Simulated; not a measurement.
# Sc4Ga2Na2, PBE: a self-consistent calculation at fixed positions

Program: an electronic-structure code (development build), plane waves with its own PAW datasets. The system is an isolated atom, molecule or cluster in a periodic box.

## Input

Lengths are in Å, energies in eV and positions fractional. Keys for the starting density, mixing and convergence are left out.

```yaml
crystal:
  lattice:
    - [12.96876, 0.0, 0.0]
    - [0.0, 13.305039, 0.0]
    - [0.0, 0.0, 12.53858]
  atoms:
    - { symbol: Sc, position: [0.514432661, 0.492591206, 0.375698479], spin: 0.25 }
    - { symbol: Ga, position: [0.486837917, 0.53465987, 0.560550058], spin: 0.25 }
    - { symbol: Na, position: [0.68241432, 0.406925504, 0.474979039], spin: 0.25 }
    - { symbol: Sc, position: [0.31758568, 0.462872344, 0.584449995], spin: 0.25 }
    - { symbol: Ga, position: [0.341467229, 0.418736274, 0.40179614], spin: 0.25 }
    - { symbol: Sc, position: [0.501173383, 0.710215872, 0.595536977], spin: 0.25 }
    - { symbol: Sc, position: [0.61635425, 0.47151067, 0.678879832], spin: 0.25 }
    - { symbol: Na, position: [0.538226568, 0.289784128, 0.321120168], spin: 0.25 }
kpoints:
  mp_grid: { grid: [1, 1, 1], shift: [0.0, 0.0, 0.0] }
magnetization:
  spin_polarized: true
scf:
  occupations: { method: fermi_dirac }
hamiltonian:
  pseudopotentials: { kind: paw }
  xc: pbe
basis:
  ecutwfc: 420
```

## Result

- Free energy: -19068.8084 eV per cell, -2383.6010 eV per atom (its zero depends on the PAW datasets)
- Energy extrapolated to zero smearing: -19068.5862 eV per cell
- Valence electrons: 88
- k-points at the start of the run: 1
- Spin: collinear
- Total spin moment of the cell: about 1.8 μB

Electrons near each atom are the smooth valence density's integral over a sphere (radii in Å: Sc 1.40, Ga 1.40, Na 1.40). The spheres may overlap, only waves up to 11 Å⁻¹ are summed, and the values aren't ionic charges. The spin moments are the program's own, from other spheres that don't overlap.

| Atom | Electrons | Spin moment, μB |
|---|---|---|
| Sc 1 | 9.65 | -0.02 |
| Ga 2 | 12.61 | 0.01 |
| Na 3 | 8.37 | 0.02 |
| Sc 4 | 9.59 | 0.06 |
| Ga 5 | 12.06 | 0.00 |
| Sc 6 | 9.42 | 0.41 |
| Sc 7 | 9.47 | 0.37 |
| Na 8 | 8.29 | 0.00 |

Long-wave Fourier components of the smooth valence density, as its integral over the cell times exp(-iG·r), in electrons:

| h k l | d, Å | Re | Im |
|---|---|---|---|
| 0 1 0 | 13.305 | -67.0 | -11.4 |
| 1 0 0 | 12.969 | -65.0 | -3.34 |
| 0 0 1 | 12.539 | -64.6 | 1.32 |
| 1 1 0 | 9.287 | 47.8 | 8.19 |
| 1 -1 0 | 9.287 | 47.1 | 0.95 |
| 0 1 1 | 9.125 | 34.5 | 2.57 |
| 0 1 -1 | 9.125 | 66.3 | 9.17 |
| 1 0 1 | 9.014 | 43.0 | 4.93 |
| 1 0 -1 | 9.014 | 50.3 | 5.54 |
| 1 1 1 | 7.463 | -16.3 | -2.85 |
| 1 1 -1 | 7.463 | -53.4 | -7.57 |
| 1 -1 1 | 7.463 | -45.3 | -4.90 |
| 1 -1 -1 | 7.463 | -25.3 | -7.50 |
| 0 2 0 | 6.652 | 31.7 | 20.5 |

This state isn't known to be the ground state.
